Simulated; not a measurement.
# Ni2Cd2As, r2SCAN: a self-consistent calculation at fixed positions

Program: an electronic-structure code (development build), plane waves with its own PAW datasets. The cell is a crystal's, with a point defect. It was generated, and needn't be a real material.

## Input

Lengths are in Å, energies in eV and positions fractional. Keys for the starting density, mixing and convergence are left out.

```yaml
crystal:
  lattice:
    - [2.261569, 3.916431, 0.004447]
    - [-2.261756, 3.916539, -0.001328]
    - [0.00931, 0.002903, 7.293454]
  atoms:
    - { symbol: Ni, position: [0.330053, 0.321565, 0.396062] }
    - { symbol: Ni, position: [0.677954, 0.653615, 0.864235] }
    - { symbol: Cd, position: [0.379163, 0.290586, 0.984668] }
    - { symbol: Cd, position: [0.657462, 0.632352, 0.499541] }
    - { symbol: As, position: [0.095198, 0.003256, 0.708128] }
kpoints:
  mp_grid: { grid: [5, 5, 3], shift: [0.0, 0.0, 0.0] }
magnetization:
  spin_polarized: false
scf:
  occupations: { method: fermi_dirac, width: 0.117 }
  lower_state_search: "off"
hamiltonian:
  pseudopotentials: { kind: paw }
  xc: r2scan
basis:
  ecutwfc: 500
```

## Result

- Free energy: -33087.5561 eV per cell, -6617.5112 eV per atom (its zero depends on the PAW datasets)
- Energy extrapolated to zero smearing: -33087.4539 eV per cell
- Valence electrons: 91
- k-points at the start of the run: 38
- Spin: not polarised

Electrons near each atom are the smooth valence density's integral over a sphere (radii in Å: Ni 1.38, Cd 1.40, As 1.40). The spheres may overlap, only waves up to 11 Å⁻¹ are summed, and the values aren't ionic charges.

| Atom | Electrons |
|---|---|
| Ni 1 | 17.12 |
| Ni 2 | 17.30 |
| Cd 3 | 18.62 |
| Cd 4 | 18.75 |
| As 5 | 13.81 |

Long-wave Fourier components of the smooth valence density, as its integral over the cell times exp(-iG·r), in electrons:

| h k l | d, Å | Re | Im |
|---|---|---|---|
| 0 0 1 | 7.293 | -6.01 | 17.5 |
| 0 1 0 | 3.917 | -18.0 | -4.95 |
| 1 0 0 | 3.917 | -24.2 | -3.90 |
| 1 1 0 | 3.917 | -18.0 | -9.06 |
| 0 0 2 | 3.647 | 21.9 | 26.2 |
| 1 0 1 | 3.455 | -14.1 | 5.06 |
| 0 1 -1 | 3.454 | 18.2 | -14.5 |
| 1 1 1 | 3.452 | 17.8 | 18.5 |
| 1 1 -1 | 3.449 | -25.2 | 3.26 |
| 0 1 1 | 3.448 | -12.3 | 1.13 |
| 1 0 -1 | 3.447 | 7.04 | -9.16 |
| 1 0 2 | 2.672 | -24.6 | -15.3 |
| 0 1 -2 | 2.671 | -22.7 | 10.9 |
| 1 1 2 | 2.670 | -20.1 | -10.8 |

This state isn't known to be the ground state.
